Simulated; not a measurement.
# P4Bi2Ge, r2SCAN: a self-consistent calculation at fixed positions

Program: an electronic-structure code (development build), plane waves with its own PAW datasets. The cell is a known structure type with other elements put in, then strained and with its atoms displaced. It was generated, and needn't be a real material.

## Input

Lengths are in Å, energies in eV and positions fractional. Keys for the starting density, mixing and convergence are left out.

```yaml
crystal:
  lattice:
    - [3.838966, -0.047543, -0.024749]
    - [-1.960656, 3.286295, -0.0778]
    - [-2.008764, 0.793391, 11.90118]
  atoms:
    - { symbol: P, position: [0.314766, 0.725843, 0.876368] }
    - { symbol: P, position: [0.664557, 0.268664, 0.129385] }
    - { symbol: Bi, position: [0.462935, 0.557242, 0.267738] }
    - { symbol: Bi, position: [0.612762, 0.396289, 0.7246] }
    - { symbol: Ge, position: [0.972563, 0.961849, 0.983378] }
    - { symbol: P, position: [0.129711, 0.889998, 0.404448] }
    - { symbol: P, position: [0.88223, 0.185293, 0.598889] }
kpoints:
  mp_grid: { grid: [6, 6, 2], shift: [0.0, 0.5, 0.5] }
magnetization:
  spin_polarized: false
scf:
  occupations: { method: gaussian, width: 0.1546 }
  lower_state_search: "off"
hamiltonian:
  pseudopotentials: { kind: paw }
  xc: r2scan
basis:
  ecutwfc: 500
```

## Result

- Free energy: -32157.8921 eV per cell, -4593.9846 eV per atom (its zero depends on the PAW datasets)
- Energy extrapolated to zero smearing: -32157.8698 eV per cell
- Valence electrons: 64
- k-points at the start of the run: 36
- Spin: not polarised

Electrons near each atom are the smooth valence density's integral over a sphere (radii in Å: P 1.39, Bi 1.40, Ge 1.40). The spheres may overlap, only waves up to 11 Å⁻¹ are summed, and the values aren't ionic charges.

| Atom | Electrons |
|---|---|
| P 1 | 4.58 |
| P 2 | 4.45 |
| Bi 3 | 12.94 |
| Bi 4 | 12.97 |
| Ge 5 | 12.86 |
| P 6 | 4.27 |
| P 7 | 4.40 |

Long-wave Fourier components of the smooth valence density, as its integral over the cell times exp(-iG·r), in electrons:

| h k l | d, Å | Re | Im |
|---|---|---|---|
| 0 0 1 | 11.905 | 8.51 | 1.28 |
| 0 0 2 | 5.952 | -9.11 | 1.36 |
| 0 0 3 | 3.968 | 15.8 | 4.12 |
| 1 -1 -1 | 3.325 | -2.21 | 4.93 |
| 1 -1 0 | 3.297 | 15.0 | -4.53 |
| 0 1 0 | 3.261 | -3.21 | -0.36 |
| 1 0 0 | 3.245 | -3.82 | 5.03 |
| 1 0 -1 | 3.240 | 14.7 | -2.16 |
| 0 1 1 | 3.175 | 15.9 | 5.04 |
| 0 1 -1 | 3.116 | 2.70 | 1.48 |
| 1 -1 -2 | 3.116 | 3.34 | -1.10 |
| 1 -1 1 | 3.048 | 15.6 | -4.29 |
| 1 0 1 | 3.033 | 1.79 | 3.92 |
| 1 0 -2 | 3.019 | 16.2 | -3.91 |

This state isn't known to be the ground state.
